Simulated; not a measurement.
# Se8Sr4Ge2, r2SCAN: a self-consistent calculation at fixed positions

Program: an electronic-structure code (development build), plane waves with its own PAW datasets. The cell is a slab in vacuum. It was generated, and needn't be a real material.

## Input

Lengths are in Å, energies in eV and positions fractional. Keys for the starting density, mixing and convergence are left out.

```yaml
crystal:
  lattice:
    - [6.45065, 0.0, 0.0]
    - [0.010047, 10.125366, 0.0]
    - [0.0, 0.0, 21.79070025]
  atoms:
    - { symbol: Se, position: [0.350366, 0.444714, 0.54692956] }
    - { symbol: Se, position: [0.098447, 0.56153, 0.39007466] }
    - { symbol: Se, position: [0.374574, 0.058138, 0.54515592] }
    - { symbol: Se, position: [0.114968, 0.934881, 0.39644243] }
    - { symbol: Sr, position: [0.457883, 0.740982, 0.60992534] }
    - { symbol: Sr, position: [0.263685, 0.264568, 0.43581085] }
    - { symbol: Se, position: [0.54826, 0.731685, 0.46102432] }
    - { symbol: Se, position: [0.764954, 0.244611, 0.41603951] }
    - { symbol: Ge, position: [0.209142, 0.74499, 0.43982472] }
    - { symbol: Ge, position: [0.468164, 0.250725, 0.59574387] }
    - { symbol: Se, position: [0.043969, 0.759254, 0.54162887] }
    - { symbol: Se, position: [0.858035, 0.251524, 0.57227057] }
    - { symbol: Sr, position: [0.848918, 0.998165, 0.50945663] }
    - { symbol: Sr, position: [0.828408, 0.505354, 0.50676493] }
kpoints:
  mp_grid: { grid: [3, 2, 1], shift: [0.5, 0.0, 0.0] }
magnetization:
  spin_polarized: false
scf:
  occupations: { method: fermi_dirac }
  lower_state_search: "off"
hamiltonian:
  pseudopotentials: { kind: paw }
  xc: r2scan
efield:
  axis: 3
  dipole_correction: true
  amplitude: 0.093
basis:
  ecutwfc: 500
```

## Result

- Free energy: -66665.6043 eV per cell, -4761.8289 eV per atom (its zero depends on the PAW datasets)
- Energy extrapolated to zero smearing: -66665.5144 eV per cell
- Valence electrons: 196
- k-points at the start of the run: 4
- Spin: not polarised

Electrons near each atom are the smooth valence density's integral over a sphere (radii in Å: Se 1.40, Sr 1.40, Ge 1.40). The spheres may overlap, only waves up to 11 Å⁻¹ are summed, and the values aren't ionic charges.

| Atom | Electrons |
|---|---|
| Se 1 | 15.07 |
| Se 2 | 15.07 |
| Se 3 | 15.06 |
| Se 4 | 15.09 |
| Sr 5 | 7.92 |
| Sr 6 | 7.94 |
| Se 7 | 15.15 |
| Se 8 | 14.88 |
| Ge 9 | 13.37 |
| Ge 10 | 12.91 |
| Se 11 | 15.20 |
| Se 12 | 15.01 |
| Sr 13 | 8.05 |
| Sr 14 | 8.03 |

Long-wave Fourier components of the smooth valence density, as its integral over the cell times exp(-iG·r), in electrons:

| h k l | d, Å | Re | Im |
|---|---|---|---|
| 0 0 1 | 21.791 | -174 | -5.63 |
| 0 0 2 | 10.895 | 119 | 6.58 |
| 0 1 0 | 10.125 | -2.52 | 1.18 |
| 0 1 1 | 9.182 | 14.9 | -1.01 |
| 0 1 -1 | 9.182 | -11.1 | -2.91 |
| 0 1 2 | 7.417 | -22.8 | 3.16 |
| 0 1 -2 | 7.417 | 21.9 | 5.87 |
| 0 0 3 | 7.264 | -49.2 | -0.79 |
| 1 0 0 | 6.451 | 5.86 | -24.9 |
| 1 0 1 | 6.185 | -9.76 | -0.45 |
| 1 0 -1 | 6.185 | 1.70 | 41.9 |
| 0 1 3 | 5.902 | 25.1 | -7.99 |
| 0 1 -3 | 5.902 | -26.8 | -10.2 |
| 1 0 2 | 5.551 | 7.53 | 21.2 |

This state isn't known to be the ground state.
